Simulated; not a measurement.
# Tl3Ho, PBE: a self-consistent calculation at fixed positions

Program: an electronic-structure code (development build), plane waves with its own PAW datasets. The cell is a known structure type with other elements put in, then strained and with its atoms displaced. It was generated, and needn't be a real material.

## Input

Lengths are in Å, energies in eV and positions fractional. Keys for the starting density, mixing and convergence are left out.

```yaml
crystal:
  lattice:
    - [4.648288, -0.005376, 0.078078]
    - [-0.005376, 4.70734, 0.029785]
    - [0.078078, 0.029785, 4.571783]
  atoms:
    - { symbol: Tl, position: [0.930786, 0.615947, 0.502509] }
    - { symbol: Tl, position: [0.479776, 0.020403, 0.525197] }
    - { symbol: Tl, position: [0.501389, 0.522351, 0.04854] }
    - { symbol: Ho, position: [0.989364, 0.987348, 0.909699] }
kpoints:
  mp_grid: { grid: [4, 4, 4], shift: [0.5, 0.0, 0.0] }
magnetization:
  spin_polarized: false
scf:
  occupations: { method: fermi_dirac }
  lower_state_search: "off"
hamiltonian:
  pseudopotentials: { kind: paw }
  xc: pbe
basis:
  ecutwfc: 420
```

## Result

- Free energy: -45648.7063 eV per cell, -11412.1766 eV per atom (its zero depends on the PAW datasets)
- Energy extrapolated to zero smearing: -45648.3666 eV per cell
- Valence electrons: 60
- k-points at the start of the run: 32
- Spin: not polarised

Electrons near each atom are the smooth valence density's integral over a sphere (radii in Å: Tl 1.40, Ho 1.40). The spheres may overlap, only waves up to 11 Å⁻¹ are summed, and the values aren't ionic charges.

| Atom | Electrons |
|---|---|
| Tl 1 | 11.52 |
| Tl 2 | 11.45 |
| Tl 3 | 11.37 |
| Ho 4 | 19.13 |

Long-wave Fourier components of the smooth valence density, as its integral over the cell times exp(-iG·r), in electrons:

| h k l | d, Å | Re | Im |
|---|---|---|---|
| 0 1 0 | 4.707 | 9.74 | 8.02 |
| 1 0 0 | 4.646 | 6.42 | 4.06 |
| 0 0 1 | 4.569 | 4.27 | 7.93 |
| 1 0 1 | 3.315 | 4.99 | 7.64 |
| 1 -1 0 | 3.311 | 11.6 | -8.16 |
| 1 1 0 | 3.302 | 6.88 | 3.25 |
| 0 1 1 | 3.300 | 2.84 | 9.05 |
| 0 1 -1 | 3.258 | 3.40 | -13.1 |
| 1 0 -1 | 3.204 | 5.73 | -10.1 |
| 1 1 1 | 2.720 | 26.9 | 2.72 |
| 1 -1 1 | 2.701 | 25.2 | 11.7 |
| 1 -1 -1 | 2.662 | 23.5 | 3.63 |
| 1 1 -1 | 2.635 | 28.5 | -4.80 |
| 0 2 0 | 2.353 | 21.3 | -5.81 |

This state isn't known to be the ground state.
